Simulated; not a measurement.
# Sn2Rb4Au7, PBE: a self-consistent calculation at fixed positions

Program: an electronic-structure code (development build), plane waves with its own PAW datasets. The cell matches entry 7209423 of the Crystallography Open Database, at 1.043 times its volume per atom.

## Input

Lengths are in Å, energies in eV and positions fractional. Keys for the starting density, mixing and convergence are left out.

```yaml
crystal:
  lattice:
    - [6.897002, 0.0, 0.0]
    - [-3.448501, 5.97298, 0.0]
    - [-3.448501, 1.990993, 9.833547]
  atoms:
    - { symbol: Sn, position: [0.4507, 0.5493, 0.3521] }
    - { symbol: Sn, position: [0.5493, 0.4507, 0.6479] }
    - { symbol: Rb, position: [0.8122, 0.1878, 0.4366] }
    - { symbol: Rb, position: [0.1878, 0.8122, 0.5634] }
    - { symbol: Au, position: [0.0, 0.0, 0.0] }
    - { symbol: Au, position: [0.7867, 0.2133, 0.7688] }
    - { symbol: Au, position: [0.7867, 0.8046, 0.7688] }
    - { symbol: Au, position: [0.1954, 0.2133, 0.7688] }
    - { symbol: Au, position: [0.2133, 0.7867, 0.2312] }
    - { symbol: Au, position: [0.8046, 0.7867, 0.2312] }
    - { symbol: Au, position: [0.2133, 0.1954, 0.2312] }
    - { symbol: Rb, position: [0.6848, 0.3152, 0.0544] }
    - { symbol: Rb, position: [0.3152, 0.6848, 0.9456] }
kpoints:
  mp_grid: { grid: [3, 3, 2], shift: [0.0, 0.0, 0.0] }
magnetization:
  spin_polarized: false
scf:
  occupations: { method: fermi_dirac, width: 0.0535 }
  lower_state_search: "off"
hamiltonian:
  pseudopotentials: { kind: paw }
  xc: pbe
basis:
  ecutwfc: 420
```

## Result

- Free energy: -117167.7697 eV per cell, -9012.9054 eV per atom (its zero depends on the PAW datasets)
- Energy extrapolated to zero smearing: -117167.7550 eV per cell
- Valence electrons: 197
- k-points at the start of the run: 8
- Spin: not polarised

Electrons near each atom are the smooth valence density's integral over a sphere (radii in Å: Sn 1.40, Rb 1.40, Au 1.40). The spheres may overlap, only waves up to 11 Å⁻¹ are summed, and the values aren't ionic charges.

| Atom | Electrons |
|---|---|
| Sn 1 | 12.36 |
| Sn 2 | 12.36 |
| Rb 3 | 7.45 |
| Rb 4 | 7.45 |
| Au 5 | 17.83 |
| Au 6 | 17.84 |
| Au 7 | 17.84 |
| Au 8 | 17.84 |
| Au 9 | 17.84 |
| Au 10 | 17.84 |
| Au 11 | 17.84 |
| Rb 12 | 7.45 |
| Rb 13 | 7.45 |

Long-wave Fourier components of the smooth valence density, as its integral over the cell times exp(-iG·r), in electrons:

| h k l | d, Å | Re | Im |
|---|---|---|---|
| 0 0 1 | 9.834 | 15.5 | 0.00 |
| 0 1 0 | 5.854 | 20.1 | 0.00 |
| 1 0 0 | 5.854 | 20.1 | 0.00 |
| 1 -1 -1 | 5.854 | 20.1 | 0.00 |
| 1 0 -1 | 5.536 | 52.2 | 0.00 |
| 0 1 1 | 5.536 | 52.2 | 0.00 |
| 1 -1 0 | 5.536 | 52.2 | 0.00 |
| 0 0 2 | 4.917 | -63.7 | 0.00 |
| 1 0 1 | 4.642 | -6.23 | 0.00 |
| 0 1 -1 | 4.642 | -6.23 | 0.00 |
| 1 -1 -2 | 4.642 | -6.21 | 0.00 |
| 0 1 2 | 4.197 | -1.03 | 0.00 |
| 1 0 -2 | 4.197 | -1.03 | 0.00 |
| 1 -1 1 | 4.197 | -1.03 | 0.00 |

This state isn't known to be the ground state.
